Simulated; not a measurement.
# RbS3Zn4, r2SCAN: a self-consistent calculation at fixed positions

Program: an electronic-structure code (development build), plane waves with its own PAW datasets. The cell is a known structure type with other elements put in, at an estimated volume. It was generated, and needn't be a real material.

## Input

Lengths are in Å, energies in eV and positions fractional. Keys for the starting density, mixing and convergence are left out.

```yaml
crystal:
  lattice:
    - [4.17843, 0.0, 0.0]
    - [0.0, 4.17843, 0.0]
    - [0.0, 0.0, 10.568146]
  atoms:
    - { symbol: Rb, position: [0.0, 0.0, 0.5] }
    - { symbol: S, position: [0.5, 0.5, 0.27771] }
    - { symbol: S, position: [0.5, 0.5, 0.72229] }
    - { symbol: S, position: [0.0, 0.0, 0.0] }
    - { symbol: Zn, position: [0.0, 0.5, 0.15339] }
    - { symbol: Zn, position: [0.5, 0.0, 0.15339] }
    - { symbol: Zn, position: [0.0, 0.5, 0.84661] }
    - { symbol: Zn, position: [0.5, 0.0, 0.84661] }
kpoints:
  mp_grid: { grid: [4, 4, 2], shift: [0.5, 0.5, 0.0] }
magnetization:
  spin_polarized: false
scf:
  occupations: { method: fermi_dirac }
  lower_state_search: "off"
hamiltonian:
  pseudopotentials: { kind: paw }
  xc: r2scan
basis:
  ecutwfc: 500
```

## Result

- Free energy: -19300.1775 eV per cell, -2412.5222 eV per atom (its zero depends on the PAW datasets)
- Energy extrapolated to zero smearing: -19300.0921 eV per cell
- Valence electrons: 75
- k-points at the start of the run: 6
- Spin: not polarised

Electrons near each atom are the smooth valence density's integral over a sphere (radii in Å: Rb 1.40, S 1.32, Zn 1.40). The spheres may overlap, only waves up to 11 Å⁻¹ are summed, and the values aren't ionic charges.

| Atom | Electrons |
|---|---|
| Rb 1 | 7.50 |
| S 2 | 5.38 |
| S 3 | 5.38 |
| S 4 | 5.31 |
| Zn 5 | 11.19 |
| Zn 6 | 11.19 |
| Zn 7 | 11.19 |
| Zn 8 | 11.19 |

Long-wave Fourier components of the smooth valence density, as its integral over the cell times exp(-iG·r), in electrons:

| h k l | d, Å | Re | Im |
|---|---|---|---|
| 0 0 1 | 10.568 | 21.8 | 0.00 |
| 0 0 2 | 5.284 | -12.1 | 0.00 |
| 0 1 0 | 4.178 | 1.65 | 0.00 |
| 1 0 0 | 4.178 | 1.65 | 0.00 |
| 0 1 1 | 3.886 | -0.38 | 0.00 |
| 0 1 -1 | 3.886 | -0.38 | 0.00 |
| 1 0 1 | 3.886 | -0.38 | 0.00 |
| 1 0 -1 | 3.886 | -0.38 | 0.00 |
| 0 0 3 | 3.523 | -33.6 | 0.00 |
| 0 1 2 | 3.277 | 13.3 | 0.00 |
| 0 1 -2 | 3.277 | 13.3 | 0.00 |
| 1 0 2 | 3.277 | 13.3 | 0.00 |
| 1 0 -2 | 3.277 | 13.3 | 0.00 |
| 1 1 0 | 2.955 | -21.6 | 0.00 |

This state isn't known to be the ground state.
